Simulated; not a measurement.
# Ga4Cl8H4, r2SCAN: a self-consistent calculation at fixed positions

Program: an electronic-structure code (development build), plane waves with its own PAW datasets. The cell is a slab in vacuum. It was generated, and needn't be a real material.

## Input

Lengths are in Å, energies in eV and positions fractional. Keys for the starting density, mixing and convergence are left out.

```yaml
crystal:
  lattice:
    - [10.110831, 0.0, 0.0]
    - [0.055015, -6.971399, 0.0]
    - [0.0, 0.0, 14.279862]
  atoms:
    - { symbol: Ga, position: [0.426839, 0.879283, 0.129392] }
    - { symbol: Ga, position: [0.099103, 0.141799, 0.364593] }
    - { symbol: Ga, position: [0.58753, 0.548293, 0.261405] }
    - { symbol: Ga, position: [0.922691, 0.293598, 0.027193] }
    - { symbol: Cl, position: [0.443639, 0.181688, 0.37717] }
    - { symbol: Cl, position: [0.087745, 0.884262, 0.099177] }
    - { symbol: Cl, position: [0.578004, 0.244295, 0.013077] }
    - { symbol: Cl, position: [0.933492, 0.534893, 0.29336] }
    - { symbol: Cl, position: [0.656366, 0.823418, 0.170674] }
    - { symbol: Cl, position: [0.880708, 0.033457, 0.361694] }
    - { symbol: Cl, position: [0.36866, 0.605872, 0.218485] }
    - { symbol: Cl, position: [0.139629, 0.393608, 0.024362] }
    - { symbol: H, position: [0.378735, 0.05024, 0.165317] }
    - { symbol: H, position: [0.143538, 0.188043, 0.272018] }
    - { symbol: H, position: [0.646032, 0.364896, 0.227013] }
    - { symbol: H, position: [0.876881, 0.245199, 0.116455] }
kpoints:
  mp_grid: { grid: [2, 3, 1], shift: [0.0, 0.0, 0.0] }
magnetization:
  spin_polarized: false
scf:
  occupations: { method: fermi_dirac }
  lower_state_search: "off"
hamiltonian:
  pseudopotentials: { kind: paw }
  xc: r2scan
basis:
  ecutwfc: 500
```

## Result

- Free energy: -23892.6524 eV per cell, -1493.2908 eV per atom (its zero depends on the PAW datasets)
- Energy extrapolated to zero smearing: -23892.5758 eV per cell
- Valence electrons: 112
- k-points at the start of the run: 4
- Spin: not polarised

Electrons near each atom are the smooth valence density's integral over a sphere (radii in Å: Ga 1.40, Cl 1.28, H 0.66). The spheres may overlap, only waves up to 11 Å⁻¹ are summed, and the values aren't ionic charges.

| Atom | Electrons |
|---|---|
| Ga 1 | 11.92 |
| Ga 2 | 11.77 |
| Ga 3 | 11.85 |
| Ga 4 | 11.82 |
| Cl 5 | 6.07 |
| Cl 6 | 6.06 |
| Cl 7 | 6.08 |
| Cl 8 | 6.06 |
| Cl 9 | 6.16 |
| Cl 10 | 6.10 |
| Cl 11 | 6.19 |
| Cl 12 | 6.11 |
| H 13 | 0.73 |
| H 14 | 0.68 |
| H 15 | 0.65 |
| H 16 | 0.71 |

Long-wave Fourier components of the smooth valence density, as its integral over the cell times exp(-iG·r), in electrons:

| h k l | d, Å | Re | Im |
|---|---|---|---|
| 0 0 1 | 14.280 | 25.7 | -71.6 |
| 1 0 0 | 10.111 | -0.05 | -0.32 |
| 1 0 1 | 8.252 | -2.62 | 8.91 |
| 1 0 -1 | 8.252 | -2.46 | -6.33 |
| 0 0 2 | 7.140 | -6.11 | -4.89 |
| 0 1 0 | 6.971 | 2.75 | -14.1 |
| 0 1 1 | 6.265 | -1.25 | -0.22 |
| 0 1 -1 | 6.265 | -9.43 | 1.38 |
| 1 0 2 | 5.832 | 16.7 | 11.9 |
| 1 0 -2 | 5.832 | 19.9 | -18.5 |
| 1 1 0 | 5.761 | 4.41 | -28.7 |
| 1 -1 0 | 5.718 | 2.83 | 11.5 |
| 1 1 1 | 5.342 | -21.6 | -12.1 |
| 1 1 -1 | 5.342 | 22.5 | -3.83 |

This state isn't known to be the ground state.
